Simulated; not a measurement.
# Ge4Ir4Ho2, PBE: a self-consistent calculation at fixed positions

Program: an electronic-structure code (development build), plane waves with its own PAW datasets. The cell is disordered. It was generated, and needn't be a real material.

## Input

Lengths are in Å, energies in eV and positions fractional. Keys for the starting density, mixing and convergence are left out.

```yaml
crystal:
  lattice:
    - [5.63112, 1.129028, 0.715221]
    - [0.618741, 6.084508, 1.001526]
    - [-0.244066, 0.459505, 5.420923]
  atoms:
    - { symbol: Ge, position: [0.003764, 0.894528, 0.999726] }
    - { symbol: Ge, position: [0.249959, 0.852624, 0.615706] }
    - { symbol: Ge, position: [0.538506, 0.297248, 0.350557] }
    - { symbol: Ge, position: [0.968961, 0.255415, 0.664207] }
    - { symbol: Ir, position: [0.649781, 0.629525, 0.805981] }
    - { symbol: Ir, position: [0.120397, 0.537181, 0.335156] }
    - { symbol: Ir, position: [0.814769, 0.955683, 0.594327] }
    - { symbol: Ir, position: [0.05232, 0.164328, 0.243123] }
    - { symbol: Ho, position: [0.61206, 0.769276, 0.264392] }
    - { symbol: Ho, position: [0.315201, 0.383206, 0.841319] }
kpoints:
  mp_grid: { grid: [3, 3, 4], shift: [0.0, 0.5, 0.0] }
magnetization:
  spin_polarized: false
scf:
  occupations: { method: fermi_dirac }
  lower_state_search: "off"
hamiltonian:
  pseudopotentials: { kind: paw }
  xc: pbe
basis:
  ecutwfc: 420
```

## Result

- Free energy: -87554.8167 eV per cell, -8755.4817 eV per atom (its zero depends on the PAW datasets)
- Energy extrapolated to zero smearing: -87554.1342 eV per cell
- Valence electrons: 166
- k-points at the start of the run: 19
- Spin: not polarised

Electrons near each atom are the smooth valence density's integral over a sphere (radii in Å: Ge 1.40, Ir 1.40, Ho 1.40). The spheres may overlap, only waves up to 11 Å⁻¹ are summed, and the values aren't ionic charges.

| Atom | Electrons |
|---|---|
| Ge 1 | 13.46 |
| Ge 2 | 13.52 |
| Ge 3 | 13.18 |
| Ge 4 | 13.54 |
| Ir 5 | 16.06 |
| Ir 6 | 16.15 |
| Ir 7 | 16.40 |
| Ir 8 | 16.15 |
| Ho 9 | 19.17 |
| Ho 10 | 19.17 |

Long-wave Fourier components of the smooth valence density, as its integral over the cell times exp(-iG·r), in electrons:

| h k l | d, Å | Re | Im |
|---|---|---|---|
| 0 1 0 | 5.748 | -0.93 | 4.67 |
| 1 0 0 | 5.503 | 12.8 | -1.83 |
| 0 0 1 | 5.286 | -15.8 | 0.79 |
| 1 1 0 | 4.736 | 3.34 | 1.21 |
| 0 1 1 | 4.408 | -6.48 | 0.70 |
| 1 1 1 | 3.948 | -2.76 | 12.8 |
| 1 0 1 | 3.859 | 2.13 | -4.05 |
| 1 0 -1 | 3.768 | -4.18 | -6.53 |
| 0 1 -1 | 3.522 | -8.06 | 5.52 |
| 1 -1 0 | 3.493 | 37.1 | 26.0 |
| 1 1 -1 | 3.218 | -1.71 | -9.64 |
| 1 -1 -1 | 3.089 | 21.3 | -16.7 |
| 1 2 0 | 2.927 | 31.1 | -14.7 |
| 0 2 0 | 2.874 | -17.3 | 23.1 |

This state isn't known to be the ground state.
